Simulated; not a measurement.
# Th2Mg4, a composed functional: a self-consistent calculation at fixed positions

Program: an electronic-structure code (development build), plane waves with its own PAW datasets. The cell is strained, with displaced atoms. It was generated, and needn't be a real material.

## Input

Lengths are in Å, energies in eV and positions fractional. Keys for the starting density, mixing and convergence are left out.

```yaml
crystal:
  lattice:
    - [-0.024223, 4.337687, 4.558683]
    - [4.322028, 0.005302, 4.529158]
    - [4.230653, 4.216787, 0.096677]
  atoms:
    - { symbol: Th, position: [0.00496, 0.02491, 0.981145] }
    - { symbol: Th, position: [0.252285, 0.226087, 0.213699] }
    - { symbol: Mg, position: [0.659893, 0.599374, 0.61439] }
    - { symbol: Mg, position: [0.138897, 0.644085, 0.602079] }
    - { symbol: Mg, position: [0.624329, 0.681419, 0.107308] }
    - { symbol: Mg, position: [0.601801, 0.119289, 0.603818] }
kpoints:
  mp_grid: { grid: [4, 4, 4], shift: [0.5, 0.0, 0.0] }
magnetization:
  spin_polarized: false
scf:
  occupations: { method: cold, width: 0.0444 }
  lower_state_search: "off"
hamiltonian:
  pseudopotentials: { kind: paw }
  xc: { exchange: r2scan, correlation: pbe }
basis:
  ecutwfc: 500
```

## Result

- Free energy: -34189.7452 eV per cell, -5698.2909 eV per atom (its zero depends on the PAW datasets)
- Energy extrapolated to zero smearing: -34189.7453 eV per cell
- Valence electrons: 64
- k-points at the start of the run: 32
- Spin: not polarised

Electrons near each atom are the smooth valence density's integral over a sphere (radii in Å: Th 1.40, Mg 1.40). The spheres may overlap, only waves up to 11 Å⁻¹ are summed, and the values aren't ionic charges.

| Atom | Electrons |
|---|---|
| Th 1 | 8.42 |
| Th 2 | 8.45 |
| Mg 3 | 8.91 |
| Mg 4 | 8.93 |
| Mg 5 | 8.97 |
| Mg 6 | 8.94 |

Long-wave Fourier components of the smooth valence density, as its integral over the cell times exp(-iG·r), in electrons:

| h k l | d, Å | Re | Im |
|---|---|---|---|
| 1 0 0 | 5.090 | -4.51 | 3.90 |
| 1 1 1 | 5.047 | -6.81 | -5.09 |
| 0 1 0 | 5.045 | -0.80 | 4.94 |
| 0 0 1 | 4.903 | -4.24 | 4.17 |
| 1 1 0 | 4.494 | -3.21 | -2.05 |
| 0 1 1 | 4.287 | 3.14 | -2.88 |
| 1 0 1 | 4.272 | -0.29 | -0.48 |
| 2 1 1 | 3.142 | 6.98 | 5.13 |
| 1 2 1 | 3.127 | 6.43 | -8.02 |
| 1 0 -1 | 3.078 | 7.41 | -1.03 |
| 1 -1 0 | 3.068 | 6.57 | -1.33 |
| 0 1 -1 | 3.052 | 7.86 | 1.43 |
| 1 1 2 | 2.986 | 5.89 | 6.18 |
| 2 2 1 | 2.712 | 17.2 | -9.53 |

This state isn't known to be the ground state.
